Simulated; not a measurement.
# Cd2Na4, PBE: a self-consistent calculation at fixed positions

Program: an electronic-structure code (development build), plane waves with its own PAW datasets. The cell is a known structure type with other elements put in, then strained and with its atoms displaced. It was generated, and needn't be a real material.

## Input

Lengths are in Å, energies in eV and positions fractional. Keys for the starting density, mixing and convergence are left out.

```yaml
crystal:
  lattice:
    - [-0.025303, -0.080425, 5.73478]
    - [3.841772, -3.862453, 2.904409]
    - [3.860921, 3.856299, -2.938396]
  atoms:
    - { symbol: Cd, position: [0.219223, 0.006601, 0.039812] }
    - { symbol: Cd, position: [0.759431, 0.976372, 0.002186] }
    - { symbol: Na, position: [0.639873, 0.527205, 0.857288] }
    - { symbol: Na, position: [0.199187, 0.142198, 0.531785] }
    - { symbol: Na, position: [0.29284, 0.501888, 0.087908] }
    - { symbol: Na, position: [0.786509, 0.805194, 0.461553] }
kpoints:
  mp_grid: { grid: [4, 4, 4], shift: [0.5, 0.0, 0.5] }
magnetization:
  spin_polarized: false
scf:
  occupations: { method: fermi_dirac }
  lower_state_search: "off"
hamiltonian:
  pseudopotentials: { kind: paw }
  xc: pbe
basis:
  ecutwfc: 420
```

## Result

- Free energy: -22454.5234 eV per cell, -3742.4206 eV per atom (its zero depends on the PAW datasets)
- Energy extrapolated to zero smearing: -22454.4873 eV per cell
- Valence electrons: 76
- k-points at the start of the run: 32
- Spin: not polarised

Electrons near each atom are the smooth valence density's integral over a sphere (radii in Å: Cd 1.40, Na 1.40). The spheres may overlap, only waves up to 11 Å⁻¹ are summed, and the values aren't ionic charges.

| Atom | Electrons |
|---|---|
| Cd 1 | 18.79 |
| Cd 2 | 18.79 |
| Na 3 | 8.29 |
| Na 4 | 8.29 |
| Na 5 | 8.32 |
| Na 6 | 8.29 |

Long-wave Fourier components of the smooth valence density, as its integral over the cell times exp(-iG·r), in electrons:

| h k l | d, Å | Re | Im |
|---|---|---|---|
| 0 1 0 | 5.428 | 26.7 | 4.60 |
| 0 0 1 | 5.418 | 30.7 | -2.87 |
| 1 1 -1 | 4.648 | 8.01 | 3.04 |
| 1 0 -1 | 4.619 | 4.39 | 1.57 |
| 1 1 0 | 4.580 | -3.61 | -1.41 |
| 1 0 0 | 4.524 | 1.40 | -1.01 |
| 0 1 1 | 3.851 | 14.5 | -4.07 |
| 0 1 -1 | 3.818 | 11.0 | 6.91 |
| 1 1 -2 | 2.974 | -8.98 | 4.46 |
| 1 0 -2 | 2.974 | 28.4 | 1.67 |
| 1 2 -1 | 2.967 | 18.9 | 4.29 |
| 1 2 0 | 2.957 | -17.7 | -5.09 |
| 1 -1 -1 | 2.944 | -6.47 | 2.84 |
| 1 1 1 | 2.921 | 19.8 | 5.96 |

This state isn't known to be the ground state.
